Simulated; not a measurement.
# RbCd4As3Bi4Sm2Au2, r2SCAN: a self-consistent calculation at fixed positions

Program: an electronic-structure code (development build), plane waves with its own PAW datasets. The cell is a stack of two films. It was generated, and needn't be a real material.

## Input

Lengths are in Å, energies in eV and positions fractional. Keys for the starting density, mixing and convergence are left out.

```yaml
crystal:
  lattice:
    - [4.453867, 0.000239, 0.015507]
    - [-0.000239, -4.411687, -0.001876]
    - [0.074134, 0.008968, 21.166229]
  atoms:
    - { symbol: Rb, position: [0.965166, 0.867427, 0.293105] }
    - { symbol: Cd, position: [0.472764, 0.893945, 0.119165] }
    - { symbol: Cd, position: [0.976788, 0.384795, 0.116129] }
    - { symbol: Cd, position: [0.455219, 0.898861, 0.464544] }
    - { symbol: Cd, position: [0.99569, 0.368832, 0.464534] }
    - { symbol: As, position: [0.460292, 0.384958, 0.182636] }
    - { symbol: As, position: [0.461556, 0.378626, 0.403625] }
    - { symbol: As, position: [0.978633, 0.887863, 0.036437] }
    - { symbol: Bi, position: [0.046401, 0.146359, 0.615295] }
    - { symbol: Bi, position: [0.512495, 0.657295, 0.788534] }
    - { symbol: Sm, position: [0.534335, 0.643361, 0.591398] }
    - { symbol: Sm, position: [0.044715, 0.133581, 0.808543] }
    - { symbol: Bi, position: [0.027494, 0.631105, 0.928285] }
    - { symbol: Bi, position: [0.524408, 0.132539, 0.930787] }
    - { symbol: Au, position: [0.034931, 0.6192, 0.698709] }
    - { symbol: Au, position: [0.532578, 0.136266, 0.697049] }
kpoints:
  mp_grid: { grid: [4, 4, 1], shift: [0.5, 0.0, 0.0] }
magnetization:
  spin_polarized: false
scf:
  occupations: { method: methfessel_paxton, width: 0.0648 }
hamiltonian:
  pseudopotentials: { kind: paw }
  xc: r2scan
basis:
  ecutwfc: 500
```

## Result

- Free energy: -143425.4666 eV per cell, -8964.0917 eV per atom (its zero depends on the PAW datasets)
- Energy extrapolated to zero smearing: -143425.4659 eV per cell
- Valence electrons: 264
- k-points at the start of the run: 8
- Spin: not polarised

Electrons near each atom are the smooth valence density's integral over a sphere (radii in Å: Rb 1.40, Cd 1.40, As 1.40, Bi 1.40, Sm 1.40, Au 1.40). The spheres may overlap, only waves up to 11 Å⁻¹ are summed, and the values aren't ionic charges.

| Atom | Electrons |
|---|---|
| Rb 1 | 7.43 |
| Cd 2 | 18.82 |
| Cd 3 | 18.80 |
| Cd 4 | 18.90 |
| Cd 5 | 18.81 |
| As 6 | 14.18 |
| As 7 | 14.23 |
| As 8 | 14.15 |
| Bi 9 | 13.09 |
| Bi 10 | 13.03 |
| Sm 11 | 13.79 |
| Sm 12 | 13.81 |
| Bi 13 | 12.97 |
| Bi 14 | 12.88 |
| Au 15 | 18.01 |
| Au 16 | 18.01 |

Long-wave Fourier components of the smooth valence density, as its integral over the cell times exp(-iG·r), in electrons:

| h k l | d, Å | Re | Im |
|---|---|---|---|
| 0 0 1 | 21.166 | -3.83 | 26.3 |
| 0 0 2 | 10.583 | 12.9 | -32.6 |
| 0 0 3 | 7.055 | -21.3 | -50.3 |
| 0 0 4 | 5.292 | -20.9 | 45.4 |
| 1 0 0 | 4.454 | -6.08 | -11.1 |
| 0 1 0 | 4.412 | -2.17 | -7.66 |
| 1 0 1 | 4.364 | 17.0 | 15.5 |
| 1 0 -1 | 4.352 | 18.7 | -4.89 |
| 0 1 -1 | 4.320 | 18.6 | 2.75 |
| 0 1 1 | 4.318 | 6.31 | 17.1 |
| 0 0 5 | 4.233 | -20.6 | -5.65 |
| 1 0 2 | 4.115 | 11.1 | -1.40 |
| 1 0 -2 | 4.095 | 5.44 | 1.64 |
| 0 1 -2 | 4.073 | 4.23 | 5.30 |

This state isn't known to be the ground state.
